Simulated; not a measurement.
# Ge2F10Li2Ta2, r2SCAN: a self-consistent calculation at fixed positions

Program: an electronic-structure code (development build), plane waves with its own PAW datasets. The cell is a slab in vacuum. It was generated, and needn't be a real material.

## Input

Lengths are in Å, energies in eV and positions fractional. Keys for the starting density, mixing and convergence are left out.

```yaml
crystal:
  lattice:
    - [7.959247, 0.0, 0.0]
    - [3.773812, 7.00931, 0.0]
    - [0.0, 0.0, 20.30748801]
  atoms:
    - { symbol: Ge, position: [0.305993, 0.592944, 0.42267939] }
    - { symbol: Ge, position: [0.343654, 0.054789, 0.52259782] }
    - { symbol: F, position: [0.519733, 0.501475, 0.48941225] }
    - { symbol: F, position: [0.911518, 0.9227, 0.56165746] }
    - { symbol: F, position: [0.168198, 0.133849, 0.46250847] }
    - { symbol: F, position: [0.250477, 0.277535, 0.57545821] }
    - { symbol: F, position: [0.100591, 0.632782, 0.46076301] }
    - { symbol: F, position: [0.8318, 0.305461, 0.58143518] }
    - { symbol: F, position: [0.561479, 0.026208, 0.48539512] }
    - { symbol: F, position: [0.381518, 0.858194, 0.55875122] }
    - { symbol: F, position: [0.758542, 0.646694, 0.52634522] }
    - { symbol: F, position: [0.888473, 0.030337, 0.41856482] }
    - { symbol: Li, position: [0.996226, 0.427089, 0.5271474] }
    - { symbol: Li, position: [0.640402, 0.244199, 0.42687349] }
    - { symbol: Ta, position: [0.82884, 0.830012, 0.47526537] }
    - { symbol: Ta, position: [0.597895, 0.583428, 0.57608499] }
kpoints:
  mp_grid: { grid: [3, 3, 1], shift: [0.5, 0.5, 0.0] }
magnetization:
  spin_polarized: false
scf:
  occupations: { method: methfessel_paxton, width: 0.0237 }
  lower_state_search: "off"
hamiltonian:
  pseudopotentials: { kind: paw }
  xc: r2scan
efield:
  axis: 3
  dipole_correction: true
  amplitude: 0.268
basis:
  ecutwfc: 500
```

## Result

- Free energy: -36995.2690 eV per cell, -2312.2043 eV per atom (its zero depends on the PAW datasets)
- Energy extrapolated to zero smearing: -36995.2698 eV per cell
- Valence electrons: 130
- k-points at the start of the run: 5
- Spin: not polarised

Electrons near each atom are the smooth valence density's integral over a sphere (radii in Å: Ge 1.40, F 0.96, Li 1.40, Ta 1.40). The spheres may overlap, only waves up to 11 Å⁻¹ are summed, and the values aren't ionic charges.

| Atom | Electrons |
|---|---|
| Ge 1 | 13.47 |
| Ge 2 | 15.06 |
| F 3 | 6.76 |
| F 4 | 6.65 |
| F 5 | 6.77 |
| F 6 | 6.71 |
| F 7 | 6.89 |
| F 8 | 6.68 |
| F 9 | 6.85 |
| F 10 | 6.92 |
| F 11 | 6.86 |
| F 12 | 6.70 |
| Li 13 | 2.94 |
| Li 14 | 2.75 |
| Ta 15 | 11.30 |
| Ta 16 | 11.34 |

Long-wave Fourier components of the smooth valence density, as its integral over the cell times exp(-iG·r), in electrons:

| h k l | d, Å | Re | Im |
|---|---|---|---|
| 0 0 1 | 20.308 | -121 | 3.56 |
| 0 0 2 | 10.154 | 96.1 | -6.12 |
| 0 1 0 | 7.009 | 4.31 | 12.5 |
| 1 0 0 | 7.008 | -8.56 | -1.91 |
| 1 1 0 | 6.834 | -1.35 | -2.56 |
| 0 0 3 | 6.769 | -62.5 | 7.03 |
| 0 1 1 | 6.626 | -1.87 | -12.9 |
| 0 1 -1 | 6.626 | -8.73 | -11.3 |
| 1 0 1 | 6.625 | 2.97 | -2.30 |
| 1 0 -1 | 6.625 | 13.5 | 5.90 |
| 1 1 1 | 6.477 | 19.7 | -4.54 |
| 1 1 -1 | 6.477 | -12.3 | 9.25 |
| 0 1 2 | 5.768 | 1.86 | 11.9 |
| 0 1 -2 | 5.768 | 13.7 | 10.1 |

This state isn't known to be the ground state.
